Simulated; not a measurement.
# OsK2Cl6, r2SCAN: a self-consistent calculation at fixed positions

Program: an electronic-structure code (development build), plane waves with its own PAW datasets. The cell is a known structure type with other elements put in, at an estimated volume. It was generated, and needn't be a real material.

## Input

Lengths are in Å, energies in eV and positions fractional. Keys for the starting density, mixing and convergence are left out.

```yaml
crystal:
  lattice:
    - [0.0, 4.994924, 4.994924]
    - [4.994924, 0.0, 4.994924]
    - [4.994924, 4.994924, 0.0]
  atoms:
    - { symbol: Os, position: [0.0, 0.0, 0.0] }
    - { symbol: K, position: [0.25, 0.25, 0.25] }
    - { symbol: K, position: [0.75, 0.75, 0.75] }
    - { symbol: Cl, position: [0.76, 0.24, 0.24] }
    - { symbol: Cl, position: [0.24, 0.76, 0.24] }
    - { symbol: Cl, position: [0.24, 0.76, 0.76] }
    - { symbol: Cl, position: [0.76, 0.24, 0.76] }
    - { symbol: Cl, position: [0.24, 0.24, 0.76] }
    - { symbol: Cl, position: [0.76, 0.76, 0.24] }
kpoints:
  mp_grid: { grid: [3, 3, 3], shift: [0.0, 0.0, 0.0] }
magnetization:
  spin_polarized: false
scf:
  occupations: { method: methfessel_paxton, width: 0.299 }
  lower_state_search: "off"
hamiltonian:
  pseudopotentials: { kind: paw }
  xc: r2scan
basis:
  ecutwfc: 500
```

## Result

- Free energy: -20995.7665 eV per cell, -2332.8629 eV per atom (its zero depends on the PAW datasets)
- Energy extrapolated to zero smearing: -20995.7345 eV per cell
- Valence electrons: 76
- k-points at the start of the run: 4
- Spin: not polarised

Electrons near each atom are the smooth valence density's integral over a sphere (radii in Å: Os 1.40, K 1.40, Cl 1.28). The spheres may overlap, only waves up to 11 Å⁻¹ are summed, and the values aren't ionic charges.

| Atom | Electrons |
|---|---|
| Os 1 | 14.65 |
| K 2 | 7.77 |
| K 3 | 7.77 |
| Cl 4 | 6.22 |
| Cl 5 | 6.22 |
| Cl 6 | 6.22 |
| Cl 7 | 6.22 |
| Cl 8 | 6.22 |
| Cl 9 | 6.22 |

Long-wave Fourier components of the smooth valence density, as its integral over the cell times exp(-iG·r), in electrons:

| h k l | d, Å | Re | Im |
|---|---|---|---|
| 0 0 1 | 5.768 | 15.5 | 0.00 |
| 0 1 0 | 5.768 | 15.5 | 0.00 |
| 1 0 0 | 5.768 | 15.5 | 0.00 |
| 1 1 1 | 5.768 | 15.5 | 0.00 |
| 0 1 1 | 4.995 | 9.85 | 0.00 |
| 1 0 1 | 4.995 | 9.85 | 0.00 |
| 1 1 0 | 4.995 | 9.85 | 0.00 |
| 1 2 1 | 3.532 | 13.2 | 0.00 |
| 2 1 1 | 3.532 | 13.2 | 0.00 |
| 0 1 -1 | 3.532 | 13.2 | 0.00 |
| 1 0 -1 | 3.532 | 13.2 | 0.00 |
| 1 1 2 | 3.532 | 13.2 | 0.00 |
| 1 -1 0 | 3.532 | 13.2 | 0.00 |
| 0 1 2 | 3.012 | 8.55 | 0.00 |

This state isn't known to be the ground state.
